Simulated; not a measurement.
# LuBRh3, PBEsol: a self-consistent calculation at fixed positions

Program: an electronic-structure code (development build), plane waves with its own PAW datasets. The cell is a known structure type with other elements put in, at an estimated volume. It was generated, and needn't be a real material.

## Input

Lengths are in Å, energies in eV and positions fractional. Keys for the starting density, mixing and convergence are left out.

```yaml
crystal:
  lattice:
    - [4.192642, 0.0, 0.0]
    - [0.0, 4.192642, 0.0]
    - [0.0, 0.0, 4.192642]
  atoms:
    - { symbol: Lu, position: [0.0, 0.0, 0.0] }
    - { symbol: B, position: [0.5, 0.5, 0.5] }
    - { symbol: Rh, position: [0.0, 0.5, 0.5] }
    - { symbol: Rh, position: [0.5, 0.0, 0.5] }
    - { symbol: Rh, position: [0.5, 0.5, 0.0] }
kpoints:
  mp_grid: { grid: [4, 4, 4], shift: [0.0, 0.0, 0.0] }
magnetization:
  spin_polarized: false
scf:
  occupations: { method: cold, width: 0.2485 }
  lower_state_search: "off"
hamiltonian:
  pseudopotentials: { kind: paw }
  xc: pbesol
basis:
  ecutwfc: 420
```

## Result

- Free energy: -33784.2712 eV per cell, -6756.8542 eV per atom (its zero depends on the PAW datasets)
- Energy extrapolated to zero smearing: -33784.2738 eV per cell
- Valence electrons: 79
- k-points at the start of the run: 10
- Spin: not polarised

Electrons near each atom are the smooth valence density's integral over a sphere (radii in Å: Lu 1.40, B 1.15, Rh 1.40). The spheres may overlap, only waves up to 11 Å⁻¹ are summed, and the values aren't ionic charges.

| Atom | Electrons |
|---|---|
| Lu 1 | 22.95 |
| B 2 | 3.42 |
| Rh 3 | 16.44 |
| Rh 4 | 16.44 |
| Rh 5 | 16.44 |

Long-wave Fourier components of the smooth valence density, as its integral over the cell times exp(-iG·r), in electrons:

| h k l | d, Å | Re | Im |
|---|---|---|---|
| 0 0 1 | 4.193 | 4.90 | 0.00 |
| 0 1 0 | 4.193 | 4.90 | 0.00 |
| 1 0 0 | 4.193 | 4.90 | 0.00 |
| 0 1 1 | 2.965 | 7.76 | 0.00 |
| 0 1 -1 | 2.965 | 7.76 | 0.00 |
| 1 0 1 | 2.965 | 7.76 | 0.00 |
| 1 0 -1 | 2.965 | 7.76 | 0.00 |
| 1 1 0 | 2.965 | 7.76 | 0.00 |
| 1 -1 0 | 2.965 | 7.76 | 0.00 |
| 1 1 1 | 2.421 | 39.8 | 0.00 |
| 1 1 -1 | 2.421 | 39.8 | 0.00 |
| 1 -1 1 | 2.421 | 39.8 | 0.00 |
| 1 -1 -1 | 2.421 | 39.8 | 0.00 |
| 0 0 2 | 2.096 | 35.1 | 0.00 |

This state isn't known to be the ground state.
